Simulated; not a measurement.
# HgBrO6H3, PBE: a self-consistent calculation at fixed positions

Program: an electronic-structure code (development build), plane waves with its own PAW datasets. The cell is a known structure type with other elements put in, then strained and with its atoms displaced. It was generated, and needn't be a real material.

## Input

Lengths are in Å, energies in eV and positions fractional. Keys for the starting density, mixing and convergence are left out.

```yaml
crystal:
  lattice:
    - [4.746798, -0.007417, 0.028963]
    - [2.302766, 4.721282, 0.006982]
    - [1.325418, 1.938702, 5.074046]
  atoms:
    - { symbol: Hg, position: [0.002996, 0.026409, 0.971383] }
    - { symbol: Br, position: [0.528543, 0.528391, 0.47867] }
    - { symbol: O, position: [0.776164, 0.419956, 0.733346] }
    - { symbol: O, position: [0.520218, 0.903172, 0.317184] }
    - { symbol: O, position: [0.531742, 0.098783, 0.658927] }
    - { symbol: H, position: [0.675549, 0.138161, 0.685506] }
    - { symbol: O, position: [0.286371, 0.591265, 0.236035] }
    - { symbol: O, position: [0.854536, 0.330673, 0.282268] }
    - { symbol: H, position: [0.941317, 0.271381, 0.455602] }
    - { symbol: O, position: [0.150811, 0.685743, 0.697898] }
    - { symbol: H, position: [0.1976, 0.566519, 0.879256] }
kpoints:
  mp_grid: { grid: [4, 4, 4], shift: [0.0, 0.0, 0.5] }
magnetization:
  spin_polarized: false
scf:
  occupations: { method: fermi_dirac }
  lower_state_search: "off"
hamiltonian:
  pseudopotentials: { kind: paw }
  xc: pbe
basis:
  ecutwfc: 420
```

## Result

- Free energy: -20031.0191 eV per cell, -1821.0017 eV per atom (its zero depends on the PAW datasets)
- Energy extrapolated to zero smearing: -20030.9698 eV per cell
- Valence electrons: 66
- k-points at the start of the run: 32
- Spin: not polarised

Electrons near each atom are the smooth valence density's integral over a sphere (radii in Å: Hg 1.40, Br 1.40, O 0.95, H 0.66). The spheres may overlap, only waves up to 11 Å⁻¹ are summed, and the values aren't ionic charges.

| Atom | Electrons |
|---|---|
| Hg 1 | 18.69 |
| Br 2 | 7.88 |
| O 3 | 5.73 |
| O 4 | 5.55 |
| O 5 | 5.84 |
| H 6 | 1.50 |
| O 7 | 5.61 |
| O 8 | 5.77 |
| H 9 | 0.98 |
| O 10 | 5.77 |
| H 11 | 1.07 |

Long-wave Fourier components of the smooth valence density, as its integral over the cell times exp(-iG·r), in electrons:

| h k l | d, Å | Re | Im |
|---|---|---|---|
| 0 0 1 | 5.069 | 3.01 | 2.74 |
| 0 1 0 | 4.415 | 6.20 | -2.21 |
| 1 0 0 | 4.258 | 7.61 | 2.31 |
| 0 1 1 | 4.139 | 17.4 | 1.45 |
| 1 1 0 | 3.895 | 20.2 | -3.47 |
| 1 1 1 | 3.887 | 6.93 | 0.73 |
| 1 0 1 | 3.385 | 16.6 | 1.79 |
| 1 0 -1 | 3.149 | 19.6 | -6.88 |
| 0 1 -1 | 2.862 | 9.29 | -3.73 |
| 0 1 2 | 2.642 | 14.8 | 1.70 |
| 1 1 -1 | 2.640 | 16.1 | -3.22 |
| 1 1 2 | 2.632 | 16.3 | 1.11 |
| 1 -1 0 | 2.608 | -6.63 | 3.73 |
| 1 2 1 | 2.602 | 5.53 | -1.39 |

This state isn't known to be the ground state.
